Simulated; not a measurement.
# Se5Au2Na5, revPBE: a self-consistent calculation at fixed positions

Program: an electronic-structure code (development build), plane waves with its own PAW datasets. The cell is a known structure type with other elements put in, then strained and with its atoms displaced. It was generated, and needn't be a real material.

## Input

Lengths are in Å, energies in eV and positions fractional. Keys for the starting density, mixing and convergence are left out.

```yaml
crystal:
  lattice:
    - [0.002662, -0.053316, 6.628149]
    - [4.87377, -4.870294, 3.355235]
    - [4.869286, 4.868473, -3.35132]
  atoms:
    - { symbol: Se, position: [0.021951, 0.322815, 0.296752] }
    - { symbol: Se, position: [0.298065, 0.69698, 0.331902] }
    - { symbol: Se, position: [0.998603, 0.649738, 0.662353] }
    - { symbol: Se, position: [0.70771, 0.302011, 0.705081] }
    - { symbol: Au, position: [0.717187, 0.498081, 0.517025] }
    - { symbol: Au, position: [0.230035, 0.546831, 0.494022] }
    - { symbol: Se, position: [0.51688, 0.992834, 0.031477] }
    - { symbol: Na, position: [0.94586, 0.022869, 0.005772] }
    - { symbol: Na, position: [0.481558, 0.020614, 0.392442] }
    - { symbol: Na, position: [0.58294, 0.568448, 0.055976] }
    - { symbol: Na, position: [0.081968, 0.996525, 0.568976] }
    - { symbol: Na, position: [0.083789, 0.413348, 0.934193] }
kpoints:
  mp_grid: { grid: [4, 3, 3], shift: [0.0, 0.5, 0.5] }
magnetization:
  spin_polarized: false
scf:
  occupations: { method: fermi_dirac }
  lower_state_search: "off"
hamiltonian:
  pseudopotentials: { kind: paw }
  xc: revpbe
basis:
  ecutwfc: 420
```

## Result

- Free energy: -61131.4353 eV per cell, -5094.2863 eV per atom (its zero depends on the PAW datasets)
- Energy extrapolated to zero smearing: -61131.3027 eV per cell
- Valence electrons: 163
- k-points at the start of the run: 19
- Spin: not polarised

Electrons near each atom are the smooth valence density's integral over a sphere (radii in Å: Se 1.40, Au 1.40, Na 1.40). The spheres may overlap, only waves up to 11 Å⁻¹ are summed, and the values aren't ionic charges.

| Atom | Electrons |
|---|---|
| Se 1 | 15.05 |
| Se 2 | 15.58 |
| Se 3 | 15.42 |
| Se 4 | 15.20 |
| Au 5 | 18.15 |
| Au 6 | 18.39 |
| Se 7 | 14.89 |
| Na 8 | 8.22 |
| Na 9 | 8.27 |
| Na 10 | 8.25 |
| Na 11 | 8.20 |
| Na 12 | 8.31 |

Long-wave Fourier components of the smooth valence density, as its integral over the cell times exp(-iG·r), in electrons:

| h k l | d, Å | Re | Im |
|---|---|---|---|
| 0 1 0 | 6.870 | -33.3 | 1.07 |
| 0 0 1 | 6.867 | -33.2 | -3.54 |
| 1 1 -1 | 5.511 | -2.06 | -10.9 |
| 1 1 0 | 5.482 | 7.26 | -8.58 |
| 1 0 -1 | 5.478 | 10.8 | -1.66 |
| 1 0 0 | 5.429 | 11.2 | -2.49 |
| 0 1 1 | 4.872 | 40.1 | -17.1 |
| 0 1 -1 | 4.842 | 30.4 | -2.50 |
| 1 2 -1 | 3.654 | -26.7 | -1.81 |
| 1 1 -2 | 3.652 | -9.83 | 9.50 |
| 1 2 0 | 3.651 | -29.0 | 9.38 |
| 1 0 -2 | 3.648 | -39.5 | 2.07 |
| 1 1 1 | 3.627 | -31.9 | 3.85 |
| 1 -1 -1 | 3.625 | -19.2 | 13.8 |

This state isn't known to be the ground state.
